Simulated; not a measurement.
# Li2Ti4O8, r2SCAN: a self-consistent calculation at fixed positions

Program: an electronic-structure code (development build), plane waves with its own PAW datasets. The cell matches entry 1001100 of the Crystallography Open Database, at 0.979 times its volume per atom.

## Input

Lengths are in Å, energies in eV and positions fractional. Keys for the starting density, mixing and convergence are left out.

```yaml
crystal:
  lattice:
    - [0.0, 4.16534741, 4.16534741]
    - [4.16534741, 0.0, 4.16534741]
    - [4.16534741, 4.16534741, 0.0]
  atoms:
    - { symbol: Li, position: [0.0, 0.0, 0.0] }
    - { symbol: Li, position: [0.25, 0.25, 0.25] }
    - { symbol: Ti, position: [0.625, 0.625, 0.625] }
    - { symbol: Ti, position: [0.125, 0.625, 0.625] }
    - { symbol: Ti, position: [0.625, 0.625, 0.125] }
    - { symbol: Ti, position: [0.625, 0.125, 0.625] }
    - { symbol: O, position: [0.39, 0.39, 0.39] }
    - { symbol: O, position: [0.42, 0.86, 0.86] }
    - { symbol: O, position: [0.39, 0.39, 0.83] }
    - { symbol: O, position: [0.86, 0.42, 0.86] }
    - { symbol: O, position: [0.83, 0.39, 0.39] }
    - { symbol: O, position: [0.86, 0.86, 0.86] }
    - { symbol: O, position: [0.39, 0.83, 0.39] }
    - { symbol: O, position: [0.86, 0.86, 0.42] }
kpoints:
  mp_grid: { grid: [4, 4, 4], shift: [0.0, 0.0, 0.0] }
magnetization:
  spin_polarized: false
scf:
  occupations: { method: fermi_dirac }
  lower_state_search: "off"
hamiltonian:
  pseudopotentials: { kind: paw }
  xc: r2scan
basis:
  ecutwfc: 500
```

## Result

- Free energy: -14998.9200 eV per cell, -1071.3514 eV per atom (its zero depends on the PAW datasets)
- Energy extrapolated to zero smearing: -14998.8392 eV per cell
- Valence electrons: 102
- k-points at the start of the run: 8
- Spin: not polarised

Electrons near each atom are the smooth valence density's integral over a sphere (radii in Å: Li 1.40, Ti 1.40, O 0.95). The spheres may overlap, only waves up to 11 Å⁻¹ are summed, and the values aren't ionic charges.

| Atom | Electrons |
|---|---|
| Li 1 | 3.26 |
| Li 2 | 3.26 |
| Ti 3 | 12.06 |
| Ti 4 | 12.06 |
| Ti 5 | 12.06 |
| Ti 6 | 12.06 |
| O 7 | 5.83 |
| O 8 | 5.83 |
| O 9 | 5.83 |
| O 10 | 5.83 |
| O 11 | 5.83 |
| O 12 | 5.83 |
| O 13 | 5.83 |
| O 14 | 5.83 |

Long-wave Fourier components of the smooth valence density, as its integral over the cell times exp(-iG·r), in electrons:

| h k l | d, Å | Re | Im |
|---|---|---|---|
| 0 0 1 | 4.810 | -15.3 | 15.3 |
| 0 1 0 | 4.810 | -15.3 | 15.3 |
| 1 0 0 | 4.810 | -15.3 | 15.3 |
| 1 1 1 | 4.810 | -15.3 | -15.3 |
| 1 2 1 | 2.945 | 4.95 | 0.00 |
| 2 1 1 | 2.945 | 4.95 | 0.00 |
| 0 1 -1 | 2.945 | 4.95 | 0.00 |
| 1 0 -1 | 2.945 | 4.95 | 0.00 |
| 1 1 2 | 2.945 | 4.95 | 0.00 |
| 1 -1 0 | 2.945 | 4.95 | 0.00 |
| 0 1 2 | 2.512 | 9.34 | 9.34 |
| 0 2 1 | 2.512 | 9.34 | 9.34 |
| 1 0 2 | 2.512 | 9.34 | 9.34 |
| 1 1 -1 | 2.512 | 9.34 | -9.34 |

This state isn't known to be the ground state.
